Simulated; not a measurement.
# Eu2Au2In8, r2SCAN +U: a self-consistent calculation at fixed positions

Program: an electronic-structure code (development build), plane waves with its own PAW datasets. The cell is strained, with displaced atoms. It was generated, and needn't be a real material.

## Input

Lengths are in Å, energies in eV and positions fractional. Keys for the starting density, mixing and convergence are left out.

```yaml
crystal:
  lattice:
    - [4.487793, -0.056631, -0.027361]
    - [2.348638, -8.332195, -0.012306]
    - [0.044808, 0.001217, -7.197324]
  atoms:
    - { symbol: Eu, position: [0.375915, 0.252428, 0.747694] }
    - { symbol: Eu, position: [0.601368, 0.751229, 0.238642] }
    - { symbol: Au, position: [0.730524, 0.545303, 0.732263] }
    - { symbol: Au, position: [0.258184, 0.472001, 0.24776] }
    - { symbol: In, position: [0.177039, 0.636368, 0.971997] }
    - { symbol: In, position: [0.809118, 0.356345, 0.466103] }
    - { symbol: In, position: [0.823099, 0.365759, 0.058274] }
    - { symbol: In, position: [0.198075, 0.61686, 0.57093] }
    - { symbol: In, position: [0.536189, 0.891643, 0.762853] }
    - { symbol: In, position: [0.444469, 0.104497, 0.24769] }
    - { symbol: In, position: [0.994766, 0.988014, 0.996262] }
    - { symbol: In, position: [0.011329, 0.98194, 0.507698] }
kpoints:
  mp_grid: { grid: [4, 2, 3], shift: [0.0, 0.5, 0.0] }
magnetization:
  spin_polarized: false
scf:
  occupations: { method: fermi_dirac }
hamiltonian:
  pseudopotentials: { kind: paw }
  xc: r2scan
  hubbard:
    projectors: all-electron-ortho-atomic
    sites: [{ species: Eu, l: f, u_eff: 5.54 }]
basis:
  ecutwfc: 500
```

## Result

- Free energy: -88768.4738 eV per cell, -7397.3728 eV per atom (its zero depends on the PAW datasets)
- Energy extrapolated to zero smearing: -88768.3919 eV per cell
- Valence electrons: 176
- k-points at the start of the run: 12
- Spin: not polarised

Electrons near each atom are the smooth valence density's integral over a sphere (radii in Å: Eu 1.40, Au 1.40, In 1.40). The spheres may overlap, only waves up to 11 Å⁻¹ are summed, and the values aren't ionic charges.

| Atom | Electrons |
|---|---|
| Eu 1 | 14.64 |
| Eu 2 | 14.66 |
| Au 3 | 18.19 |
| Au 4 | 18.18 |
| In 5 | 11.76 |
| In 6 | 11.69 |
| In 7 | 11.59 |
| In 8 | 11.75 |
| In 9 | 11.58 |
| In 10 | 11.51 |
| In 11 | 11.54 |
| In 12 | 11.49 |

Eigenvalues of the Hubbard occupation matrices (for one spin):

- Eu 1 4f: 0.01 0.02 0.02 0.03 1.00 1.00 1.00
- Eu 2 4f: 0.01 0.01 0.02 0.03 1.00 1.00 1.00

Long-wave Fourier components of the smooth valence density, as its integral over the cell times exp(-iG·r), in electrons:

| h k l | d, Å | Re | Im |
|---|---|---|---|
| 0 1 0 | 8.302 | -24.1 | 3.08 |
| 0 0 1 | 7.197 | 0.73 | 1.15 |
| 0 1 -1 | 5.439 | 4.94 | 2.87 |
| 0 1 1 | 5.436 | 0.01 | 2.98 |
| 1 1 0 | 4.359 | -2.57 | -0.26 |
| 1 0 0 | 4.304 | -5.11 | -3.07 |
| 0 2 0 | 4.151 | 21.5 | 1.24 |
| 1 1 1 | 3.748 | 5.15 | 1.31 |
| 1 0 1 | 3.713 | -7.57 | -0.73 |
| 1 1 -1 | 3.709 | -9.21 | 2.16 |
| 1 0 -1 | 3.674 | 8.90 | -1.20 |
| 0 0 2 | 3.599 | -20.2 | -10.6 |
| 0 2 -1 | 3.597 | -7.16 | 0.19 |
| 0 2 1 | 3.595 | 2.36 | -0.32 |

This state isn't known to be the ground state.
